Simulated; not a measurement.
# Ta4Rb4Sb4, r2SCAN: a self-consistent calculation at fixed positions

Program: an electronic-structure code (development build), plane waves with its own PAW datasets. The cell is a known structure type with other elements put in, at an estimated volume. It was generated, and needn't be a real material.

## Input

Lengths are in Å, energies in eV and positions fractional. Keys for the starting density, mixing and convergence are left out.

```yaml
crystal:
  lattice:
    - [8.283764, 0.0, 0.0]
    - [0.0, 4.948782, 0.0]
    - [0.0, 0.0, 8.625164]
  atoms:
    - { symbol: Ta, position: [0.8427, 0.75, 0.4136] }
    - { symbol: Ta, position: [0.6573, 0.25, 0.9136] }
    - { symbol: Ta, position: [0.3427, 0.75, 0.0864] }
    - { symbol: Ta, position: [0.1573, 0.25, 0.5864] }
    - { symbol: Rb, position: [0.4952, 0.75, 0.6724] }
    - { symbol: Rb, position: [0.0048, 0.25, 0.1724] }
    - { symbol: Rb, position: [0.9952, 0.75, 0.8276] }
    - { symbol: Rb, position: [0.5048, 0.25, 0.3276] }
    - { symbol: Sb, position: [0.6963, 0.75, 0.0987] }
    - { symbol: Sb, position: [0.8037, 0.25, 0.5987] }
    - { symbol: Sb, position: [0.1963, 0.75, 0.4013] }
    - { symbol: Sb, position: [0.3037, 0.25, 0.9013] }
kpoints:
  mp_grid: { grid: [2, 4, 2], shift: [0.0, 0.5, 0.5] }
magnetization:
  spin_polarized: false
scf:
  occupations: { method: gaussian, width: 0.2292 }
  lower_state_search: "off"
hamiltonian:
  pseudopotentials: { kind: paw }
  xc: r2scan
basis:
  ecutwfc: 500
```

## Result

- Free energy: -78877.6831 eV per cell, -6573.1403 eV per atom (its zero depends on the PAW datasets)
- Energy extrapolated to zero smearing: -78877.4799 eV per cell
- Valence electrons: 148
- k-points at the start of the run: 4
- Spin: not polarised

Electrons near each atom are the smooth valence density's integral over a sphere (radii in Å: Ta 1.40, Rb 1.40, Sb 1.40). The spheres may overlap, only waves up to 11 Å⁻¹ are summed, and the values aren't ionic charges.

| Atom | Electrons |
|---|---|
| Ta 1 | 10.90 |
| Ta 2 | 10.90 |
| Ta 3 | 10.90 |
| Ta 4 | 10.90 |
| Rb 5 | 7.54 |
| Rb 6 | 7.54 |
| Rb 7 | 7.54 |
| Rb 8 | 7.54 |
| Sb 9 | 13.22 |
| Sb 10 | 13.22 |
| Sb 11 | 13.22 |
| Sb 12 | 13.22 |

Long-wave Fourier components of the smooth valence density, as its integral over the cell times exp(-iG·r), in electrons:

| h k l | d, Å | Re | Im |
|---|---|---|---|
| 1 0 1 | 5.975 | -20.8 | 0.00 |
| 1 0 -1 | 5.975 | -20.8 | 0.00 |
| 0 0 2 | 4.313 | 18.5 | 0.00 |
| 0 1 1 | 4.292 | 24.2 | 0.00 |
| 0 1 -1 | 4.292 | -24.2 | 0.00 |
| 2 0 0 | 4.142 | -25.6 | 0.00 |
| 1 0 2 | 3.825 | 13.2 | 0.00 |
| 1 0 -2 | 3.825 | -13.2 | 0.00 |
| 1 1 1 | 3.811 | -9.30 | 0.00 |
| 1 1 -1 | 3.811 | -9.30 | 0.00 |
| 1 -1 1 | 3.811 | 9.30 | 0.00 |
| 1 -1 -1 | 3.811 | 9.30 | 0.00 |
| 2 0 1 | 3.734 | -0.99 | 0.00 |
| 2 0 -1 | 3.734 | 0.99 | 0.00 |

This state isn't known to be the ground state.
